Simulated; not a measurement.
# GeAg2S4Ba, PBE: a self-consistent calculation at fixed positions

Program: an electronic-structure code (development build), plane waves with its own PAW datasets. The cell is a slab in vacuum. It was generated, and needn't be a real material.

## Input

Lengths are in Å, energies in eV and positions fractional. Keys for the starting density, mixing and convergence are left out.

```yaml
crystal:
  lattice:
    - [9.730602, 0.0, 0.0]
    - [-0.004848, 6.245972, 0.0]
    - [0.0, 0.0, 11.58796]
  atoms:
    - { symbol: Ge, position: [0.325268, 0.857104, 0.090802] }
    - { symbol: Ag, position: [0.07615, 0.379888, 0.096193] }
    - { symbol: Ag, position: [0.57642, 0.364177, 0.092429] }
    - { symbol: S, position: [0.329741, 0.192435, 0.109949] }
    - { symbol: S, position: [0.508639, 0.718597, 0.168739] }
    - { symbol: S, position: [0.820347, 0.34483, 0.164071] }
    - { symbol: S, position: [0.130503, 0.735101, 0.177823] }
    - { symbol: Ba, position: [0.83936, 0.860698, 0.085413] }
kpoints:
  mp_grid: { grid: [2, 3, 1], shift: [0.0, 0.0, 0.0] }
magnetization:
  spin_polarized: false
scf:
  occupations: { method: fermi_dirac }
  lower_state_search: "off"
hamiltonian:
  pseudopotentials: { kind: paw }
  xc: pbe
basis:
  ecutwfc: 420
```

## Result

- Free energy: -29036.3263 eV per cell, -3629.5408 eV per atom (its zero depends on the PAW datasets)
- Energy extrapolated to zero smearing: -29036.2968 eV per cell
- Valence electrons: 86
- k-points at the start of the run: 4
- Spin: not polarised

Electrons near each atom are the smooth valence density's integral over a sphere (radii in Å: Ge 1.40, Ag 1.40, S 1.32, Ba 1.40). The spheres may overlap, only waves up to 11 Å⁻¹ are summed, and the values aren't ionic charges.

| Atom | Electrons |
|---|---|
| Ge 1 | 13.21 |
| Ag 2 | 17.94 |
| Ag 3 | 17.98 |
| S 4 | 5.33 |
| S 5 | 5.31 |
| S 6 | 5.21 |
| S 7 | 5.28 |
| Ba 8 | 7.30 |

Long-wave Fourier components of the smooth valence density, as its integral over the cell times exp(-iG·r), in electrons:

| h k l | d, Å | Re | Im |
|---|---|---|---|
| 0 0 1 | 11.588 | 62.2 | -51.4 |
| 1 0 0 | 9.731 | -3.54 | -8.18 |
| 1 0 1 | 7.452 | -8.17 | -4.74 |
| 1 0 -1 | 7.452 | 1.57 | -8.05 |
| 0 1 0 | 6.246 | -13.9 | -8.47 |
| 0 0 2 | 5.794 | 14.2 | -65.8 |
| 0 1 1 | 5.498 | -13.3 | 0.36 |
| 0 1 -1 | 5.498 | -6.34 | -17.6 |
| 1 -1 0 | 5.258 | -11.2 | -4.61 |
| 1 1 0 | 5.254 | 4.03 | -7.92 |
| 1 0 2 | 4.978 | -9.48 | 1.12 |
| 1 0 -2 | 4.978 | 5.26 | -5.54 |
| 2 0 0 | 4.865 | 7.79 | -8.91 |
| 1 -1 1 | 4.788 | -8.96 | 4.38 |

This state isn't known to be the ground state.
